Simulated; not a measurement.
# Hg2Ce2Cu2Br6, r2SCAN: a self-consistent calculation at fixed positions

Program: an electronic-structure code (development build), plane waves with its own PAW datasets. The cell is a known structure type with other elements put in, then strained and with its atoms displaced. It was generated, and needn't be a real material.

## Input

Lengths are in Å, energies in eV and positions fractional. Keys for the starting density, mixing and convergence are left out.

```yaml
crystal:
  lattice:
    - [4.222522, -0.01949, 0.000112]
    - [2.146403, -7.48884, 0.138143]
    - [-0.000291, 0.198236, -11.021902]
  atoms:
    - { symbol: Hg, position: [0.444803, 0.083568, 0.750173] }
    - { symbol: Hg, position: [0.533266, 0.909051, 0.27664] }
    - { symbol: Ce, position: [0.955768, 0.009105, 0.02022] }
    - { symbol: Ce, position: [0.971081, 0.007033, 0.500266] }
    - { symbol: Cu, position: [0.725763, 0.508482, 0.736059] }
    - { symbol: Cu, position: [0.249337, 0.516877, 0.248852] }
    - { symbol: Br, position: [0.382045, 0.263329, 0.955023] }
    - { symbol: Br, position: [0.617225, 0.786582, 0.448935] }
    - { symbol: Br, position: [0.608972, 0.763182, 0.044012] }
    - { symbol: Br, position: [0.39708, 0.248363, 0.544447] }
    - { symbol: Br, position: [0.052073, 0.848009, 0.75473] }
    - { symbol: Br, position: [0.906257, 0.143475, 0.264514] }
kpoints:
  mp_grid: { grid: [5, 3, 2], shift: [0.5, 0.0, 0.0] }
magnetization:
  spin_polarized: false
scf:
  occupations: { method: methfessel_paxton, width: 0.2123 }
  lower_state_search: standard
hamiltonian:
  pseudopotentials: { kind: paw }
  xc: r2scan
basis:
  ecutwfc: 500
```

## Result

- Free energy: -70854.1606 eV per cell, -5904.5134 eV per atom (its zero depends on the PAW datasets)
- Energy extrapolated to zero smearing: -70854.1662 eV per cell
- Valence electrons: 144
- k-points at the start of the run: 16
- Spin: not polarised

Electrons near each atom are the smooth valence density's integral over a sphere (radii in Å: Hg 1.40, Ce 1.40, Cu 1.40, Br 1.40). The spheres may overlap, only waves up to 11 Å⁻¹ are summed, and the values aren't ionic charges.

| Atom | Electrons |
|---|---|
| Hg 1 | 18.76 |
| Hg 2 | 19.01 |
| Ce 3 | 9.34 |
| Ce 4 | 9.48 |
| Cu 5 | 17.97 |
| Cu 6 | 18.00 |
| Br 7 | 6.19 |
| Br 8 | 6.70 |
| Br 9 | 6.20 |
| Br 10 | 6.25 |
| Br 11 | 6.14 |
| Br 12 | 6.23 |

Long-wave Fourier components of the smooth valence density, as its integral over the cell times exp(-iG·r), in electrons:

| h k l | d, Å | Re | Im |
|---|---|---|---|
| 0 0 1 | 11.016 | -5.07 | -1.34 |
| 0 1 0 | 7.475 | 23.6 | 2.61 |
| 0 1 -1 | 6.293 | -19.2 | 0.41 |
| 0 1 1 | 6.083 | 13.8 | -2.23 |
| 0 0 2 | 5.508 | -43.8 | 1.85 |
| 0 1 -2 | 4.514 | 19.1 | -10.6 |
| 0 1 2 | 4.359 | 13.9 | 2.41 |
| 1 1 0 | 4.073 | -17.0 | 2.33 |
| 1 0 0 | 4.054 | -24.1 | 1.95 |
| 1 1 -1 | 3.833 | -15.3 | 4.37 |
| 1 0 1 | 3.817 | -14.8 | -4.42 |
| 1 1 1 | 3.808 | 19.5 | 0.44 |
| 1 0 -1 | 3.792 | 19.3 | 0.33 |
| 0 2 0 | 3.738 | 39.8 | -2.87 |

This state isn't known to be the ground state.
